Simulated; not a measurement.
# Hf2Ge2Te8, a composed functional: a self-consistent calculation at fixed positions

Program: an electronic-structure code (development build), plane waves with its own PAW datasets. The cell is a slab in vacuum. It was generated, and needn't be a real material.

## Input

Lengths are in Å, energies in eV and positions fractional. Keys for the starting density, mixing and convergence are left out.

```yaml
crystal:
  lattice:
    - [11.04437, 0.0, 0.0]
    - [-0.01286, -8.238196, 0.0]
    - [0.0, 0.0, 19.90004062]
  atoms:
    - { symbol: Hf, position: [0.77179, 0.702734, 0.44002904] }
    - { symbol: Hf, position: [0.236278, 0.417668, 0.57286519] }
    - { symbol: Ge, position: [0.445037, 0.627926, 0.53814417] }
    - { symbol: Ge, position: [0.940691, 0.479708, 0.46023826] }
    - { symbol: Te, position: [0.737774, 0.040614, 0.50927568] }
    - { symbol: Te, position: [0.272652, 0.079892, 0.49693206] }
    - { symbol: Te, position: [0.940353, 0.851041, 0.51278478] }
    - { symbol: Te, position: [0.491404, 0.261241, 0.46778558] }
    - { symbol: Te, position: [0.67694, 0.547609, 0.56235535] }
    - { symbol: Te, position: [0.2121, 0.617464, 0.44936985] }
    - { symbol: Te, position: [0.023011, 0.332667, 0.55020444] }
    - { symbol: Te, position: [0.482089, 0.824476, 0.42713481] }
kpoints:
  mp_grid: { grid: [2, 3, 1], shift: [0.5, 0.0, 0.0] }
magnetization:
  spin_polarized: false
scf:
  occupations: { method: fermi_dirac }
  lower_state_search: "off"
hamiltonian:
  pseudopotentials: { kind: paw }
  xc: { exchange: { rpw86: 0.44, slater: 0.56 }, correlation: pbe }
efield:
  axis: 3
  dipole_correction: true
basis:
  ecutwfc: 420
```

## Result

- Free energy: -94689.5504 eV per cell, -7890.7959 eV per atom (its zero depends on the PAW datasets)
- Energy extrapolated to zero smearing: -94689.4178 eV per cell
- Valence electrons: 208
- k-points at the start of the run: 3
- Spin: not polarised

Electrons near each atom are the smooth valence density's integral over a sphere (radii in Å: Hf 1.40, Ge 1.40, Te 1.40). The spheres may overlap, only waves up to 11 Å⁻¹ are summed, and the values aren't ionic charges.

| Atom | Electrons |
|---|---|
| Hf 1 | 23.87 |
| Hf 2 | 23.88 |
| Ge 3 | 12.64 |
| Ge 4 | 12.90 |
| Te 5 | 13.99 |
| Te 6 | 13.93 |
| Te 7 | 14.12 |
| Te 8 | 13.89 |
| Te 9 | 14.04 |
| Te 10 | 13.98 |
| Te 11 | 14.34 |
| Te 12 | 13.95 |

Long-wave Fourier components of the smooth valence density, as its integral over the cell times exp(-iG·r), in electrons:

| h k l | d, Å | Re | Im |
|---|---|---|---|
| 0 0 1 | 19.900 | -195 | -0.55 |
| 1 0 0 | 11.044 | -2.20 | 0.04 |
| 0 0 2 | 9.950 | 160 | 1.30 |
| 1 0 1 | 9.657 | 11.4 | 4.59 |
| 1 0 -1 | 9.657 | -9.00 | -6.17 |
| 0 1 0 | 8.238 | -41.0 | 19.9 |
| 0 1 1 | 7.612 | 54.2 | -28.9 |
| 0 1 -1 | 7.612 | 18.0 | -6.82 |
| 1 0 2 | 7.392 | -16.7 | -6.33 |
| 1 0 -2 | 7.392 | 19.3 | 11.8 |
| 0 0 3 | 6.633 | -112 | -2.37 |
| 1 -1 0 | 6.608 | 22.9 | 21.1 |
| 1 1 0 | 6.598 | -42.7 | 8.25 |
| 0 1 2 | 6.346 | -54.4 | 31.1 |

This state isn't known to be the ground state.
